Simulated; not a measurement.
# O7Be4Te, r2SCAN: a self-consistent calculation at fixed positions

Program: an electronic-structure code (development build), plane waves with its own PAW datasets. The cell is strained, with displaced atoms. It was generated, and needn't be a real material.

## Input

Lengths are in Å, energies in eV and positions fractional. Keys for the starting density, mixing and convergence are left out.

```yaml
crystal:
  lattice:
    - [-0.19562, 3.877058, 3.988859]
    - [4.014082, -0.188197, 3.981435]
    - [3.770559, 3.626112, 0.055326]
  atoms:
    - { symbol: O, position: [0.761707, 0.750881, 0.737279] }
    - { symbol: O, position: [0.702809, 0.285876, 0.260582] }
    - { symbol: O, position: [0.731427, 0.26231, 0.739577] }
    - { symbol: O, position: [0.243948, 0.70644, 0.799838] }
    - { symbol: O, position: [0.24132, 0.756691, 0.276539] }
    - { symbol: O, position: [0.764613, 0.762042, 0.238549] }
    - { symbol: O, position: [0.244332, 0.252274, 0.769146] }
    - { symbol: Be, position: [0.630999, 0.630018, 0.617159] }
    - { symbol: Be, position: [0.116054, 0.633975, 0.617846] }
    - { symbol: Be, position: [0.632837, 0.624813, 0.112567] }
    - { symbol: Be, position: [0.613738, 0.124386, 0.645053] }
    - { symbol: Te, position: [0.007092, 0.992608, 0.019404] }
kpoints:
  mp_grid: { grid: [4, 4, 4], shift: [0.5, 0.0, 0.5] }
magnetization:
  spin_polarized: false
scf:
  occupations: { method: fermi_dirac }
  lower_state_search: "off"
hamiltonian:
  pseudopotentials: { kind: paw }
  xc: r2scan
basis:
  ecutwfc: 500
```

## Result

- Free energy: -11355.8423 eV per cell, -946.3202 eV per atom (its zero depends on the PAW datasets)
- Energy extrapolated to zero smearing: -11355.8419 eV per cell
- Valence electrons: 66
- k-points at the start of the run: 32
- Spin: not polarised

Electrons near each atom are the smooth valence density's integral over a sphere (radii in Å: O 0.95, Be 1.31, Te 1.40). The spheres may overlap, only waves up to 11 Å⁻¹ are summed, and the values aren't ionic charges.

| Atom | Electrons |
|---|---|
| O 1 | 5.93 |
| O 2 | 5.78 |
| O 3 | 5.80 |
| O 4 | 5.76 |
| O 5 | 5.92 |
| O 6 | 5.90 |
| O 7 | 5.77 |
| Be 8 | 3.62 |
| Be 9 | 4.36 |
| Be 10 | 3.74 |
| Be 11 | 3.95 |
| Te 12 | 14.72 |

Long-wave Fourier components of the smooth valence density, as the integral over the cell of the density times exp(-iG·r), in electrons:

| h k l | d, Å | Re | Im |
|---|---|---|---|
| 1 0 0 | 4.710 | 10.0 | 6.13 |
| 0 1 0 | 4.696 | 8.08 | 7.31 |
| 1 1 1 | 4.403 | 8.91 | -7.95 |
| 0 0 1 | 4.321 | 10.9 | 5.04 |
| 0 1 1 | 3.971 | 16.0 | -1.36 |
| 1 1 0 | 3.957 | 15.7 | 3.46 |
| 1 0 1 | 3.827 | 15.2 | -2.92 |
| 1 -1 0 | 2.924 | 5.06 | -3.65 |
| 1 2 1 | 2.822 | 4.52 | -0.28 |
| 1 0 -1 | 2.784 | 4.69 | -1.75 |
| 2 1 1 | 2.775 | 4.02 | 0.22 |
| 0 1 -1 | 2.728 | 3.36 | 2.80 |
| 1 1 2 | 2.613 | 4.11 | -0.52 |
| 0 2 1 | 2.470 | 11.7 | -4.40 |

This state isn't known to be the ground state.
